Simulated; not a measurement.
# Cu2F8Na4, a composed functional +U: a self-consistent calculation at fixed positions

Program: an electronic-structure code (development build), plane waves with its own PAW datasets. The cell is a slab in vacuum. It was generated, and needn't be a real material.

## Input

Lengths are in Å, energies in eV and positions fractional. Keys for the starting density, mixing and convergence are left out.

```yaml
crystal:
  lattice:
    - [9.293292, 0.0, 0.0]
    - [0.210922, 5.778586, 0.0]
    - [0.0, 0.0, 12.755539]
  atoms:
    - { symbol: Cu, position: [0.990361, 0.057542, 0.197542] }
    - { symbol: Cu, position: [0.510311, 0.508949, 0.189164] }
    - { symbol: F, position: [0.466264, 0.230791, 0.076209] }
    - { symbol: F, position: [0.960007, 0.226821, 0.050493] }
    - { symbol: F, position: [0.543413, 0.739888, 0.049929] }
    - { symbol: F, position: [0.049057, 0.796496, 0.095778] }
    - { symbol: Na, position: [0.190031, 0.398984, 0.069535] }
    - { symbol: Na, position: [0.686383, 0.124807, 0.079001] }
    - { symbol: Na, position: [0.814716, 0.567418, 0.046174] }
    - { symbol: Na, position: [0.312791, 0.914711, 0.073901] }
    - { symbol: F, position: [0.186149, 0.155458, 0.204569] }
    - { symbol: F, position: [0.684335, 0.403956, 0.209296] }
    - { symbol: F, position: [0.840744, 0.894543, 0.185717] }
    - { symbol: F, position: [0.327158, 0.659992, 0.194419] }
kpoints:
  mp_grid: { grid: [2, 3, 1], shift: [0.5, 0.5, 0.0] }
magnetization:
  spin_polarized: true
scf:
  occupations: { method: fermi_dirac }
hamiltonian:
  pseudopotentials: { kind: paw }
  xc: { exchange: b88, correlation: pbe }
  hubbard:
    projectors: all-electron-ortho-atomic
    sites: [{ species: Cu, l: d, u_eff: 6.34 }]
basis:
  ecutwfc: 420
```

## Result

- Free energy: -25702.5985 eV per cell, -1835.8999 eV per atom (its zero depends on the PAW datasets)
- Energy extrapolated to zero smearing: -25702.5983 eV per cell
- Valence electrons: 130
- k-points at the start of the run: 3
- Spin: collinear
- Total spin moment of the cell: about 0.0 μB

Electrons near each atom are the smooth valence density's integral over a sphere (radii in Å: Cu 1.40, F 0.96, Na 1.40). The spheres may overlap, only waves up to 11 Å⁻¹ are summed, and the values aren't ionic charges. The spin moments are the program's own, from other spheres that don't overlap.

| Atom | Electrons | Spin moment, μB |
|---|---|---|
| Cu 1 | 18.98 | 0.67 |
| Cu 2 | 18.87 | -0.69 |
| F 3 | 6.68 | -0.05 |
| F 4 | 6.68 | 0.03 |
| F 5 | 6.65 | -0.06 |
| F 6 | 6.67 | 0.08 |
| Na 7 | 8.23 | 0.00 |
| Na 8 | 8.36 | 0.00 |
| Na 9 | 8.15 | 0.00 |
| Na 10 | 8.34 | 0.00 |
| F 11 | 6.69 | 0.03 |
| F 12 | 6.76 | -0.05 |
| F 13 | 6.77 | 0.06 |
| F 14 | 6.69 | -0.04 |

Long-wave Fourier components of the smooth valence density, as the integral over the cell of the density times exp(-iG·r), in electrons:

| h k l | d, Å | Re | Im |
|---|---|---|---|
| 0 0 1 | 12.755 | 78.6 | -87.2 |
| 1 0 0 | 9.287 | 0.20 | 1.76 |
| 1 0 1 | 7.508 | -0.81 | 0.75 |
| 1 0 -1 | 7.508 | -0.81 | 1.94 |
| 0 0 2 | 6.378 | -9.40 | -83.2 |
| 0 1 0 | 5.779 | 1.07 | -7.80 |
| 0 1 1 | 5.264 | -5.38 | -5.13 |
| 0 1 -1 | 5.264 | 6.51 | -1.87 |
| 1 0 2 | 5.257 | -2.77 | 2.17 |
| 1 0 -2 | 5.257 | -0.59 | 0.15 |
| 1 1 0 | 4.989 | 35.0 | -11.3 |
| 1 -1 0 | 4.828 | 30.6 | 4.56 |
| 1 1 1 | 4.646 | 1.94 | -42.1 |
| 1 1 -1 | 4.646 | 14.4 | 30.7 |

This state isn't known to be the ground state.
